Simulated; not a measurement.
# Rb2Tm2Zn2Te6, PBE: a self-consistent calculation at fixed positions

Program: an electronic-structure code (development build), plane waves with its own PAW datasets. The cell is a known structure type with other elements put in, then strained and with its atoms displaced. It was generated, and needn't be a real material.

## Input

Lengths are in Å, energies in eV and positions fractional. Keys for the starting density, mixing and convergence are left out.

```yaml
crystal:
  lattice:
    - [4.305213, -0.000252, 0.003739]
    - [2.153091, -8.291692, 0.012056]
    - [-0.009904, 0.014039, -11.396745]
  atoms:
    - { symbol: Rb, position: [0.722294, 0.505365, 0.755797] }
    - { symbol: Rb, position: [0.245538, 0.477448, 0.24017] }
    - { symbol: Tm, position: [0.062073, 0.972654, 0.005355] }
    - { symbol: Tm, position: [0.984329, 0.97457, 0.510257] }
    - { symbol: Zn, position: [0.473757, 0.083044, 0.76583] }
    - { symbol: Zn, position: [0.525014, 0.908268, 0.248808] }
    - { symbol: Te, position: [0.358012, 0.257023, 0.926801] }
    - { symbol: Te, position: [0.631168, 0.739026, 0.43805] }
    - { symbol: Te, position: [0.58258, 0.757985, 0.045511] }
    - { symbol: Te, position: [0.351797, 0.254103, 0.564013] }
    - { symbol: Te, position: [0.120485, 0.843161, 0.746565] }
    - { symbol: Te, position: [0.910874, 0.116913, 0.247731] }
kpoints:
  mp_grid: { grid: [4, 2, 2], shift: [0.0, 0.5, 0.0] }
magnetization:
  spin_polarized: false
scf:
  occupations: { method: fermi_dirac }
  lower_state_search: "off"
hamiltonian:
  pseudopotentials: { kind: paw }
  xc: pbe
basis:
  ecutwfc: 420
```

## Result

- Free energy: -80885.7238 eV per cell, -6740.4770 eV per atom (its zero depends on the PAW datasets)
- Energy extrapolated to zero smearing: -80885.2936 eV per cell
- Valence electrons: 184
- k-points at the start of the run: 8
- Spin: not polarised

Electrons near each atom are the smooth valence density's integral over a sphere (radii in Å: Rb 1.40, Tm 1.40, Zn 1.40, Te 1.40). The spheres may overlap, only waves up to 11 Å⁻¹ are summed, and the values aren't ionic charges.

| Atom | Electrons |
|---|---|
| Rb 1 | 7.47 |
| Rb 2 | 7.44 |
| Tm 3 | 20.94 |
| Tm 4 | 20.81 |
| Zn 5 | 11.30 |
| Zn 6 | 11.25 |
| Te 7 | 14.22 |
| Te 8 | 14.21 |
| Te 9 | 14.34 |
| Te 10 | 14.11 |
| Te 11 | 14.18 |
| Te 12 | 14.19 |

Long-wave Fourier components of the smooth valence density, as its integral over the cell times exp(-iG·r), in electrons:

| h k l | d, Å | Re | Im |
|---|---|---|---|
| 0 0 1 | 11.397 | 2.12 | 3.33 |
| 0 1 0 | 8.291 | 63.9 | 9.15 |
| 0 1 -1 | 6.713 | -8.31 | 2.33 |
| 0 1 1 | 6.697 | 11.6 | -2.00 |
| 0 0 2 | 5.698 | 17.0 | -0.12 |
| 0 1 -2 | 4.702 | 15.0 | 11.1 |
| 0 1 2 | 4.691 | 16.4 | 3.97 |
| 1 1 0 | 4.167 | 7.91 | -2.77 |
| 1 0 0 | 4.167 | 0.86 | -11.4 |
| 0 2 0 | 4.146 | 3.86 | 14.0 |
| 1 1 -1 | 3.917 | 14.6 | -8.68 |
| 1 0 -1 | 3.915 | -23.0 | -8.56 |
| 1 0 1 | 3.912 | 13.4 | -12.4 |
| 1 1 1 | 3.911 | -12.4 | -10.1 |

This state isn't known to be the ground state.
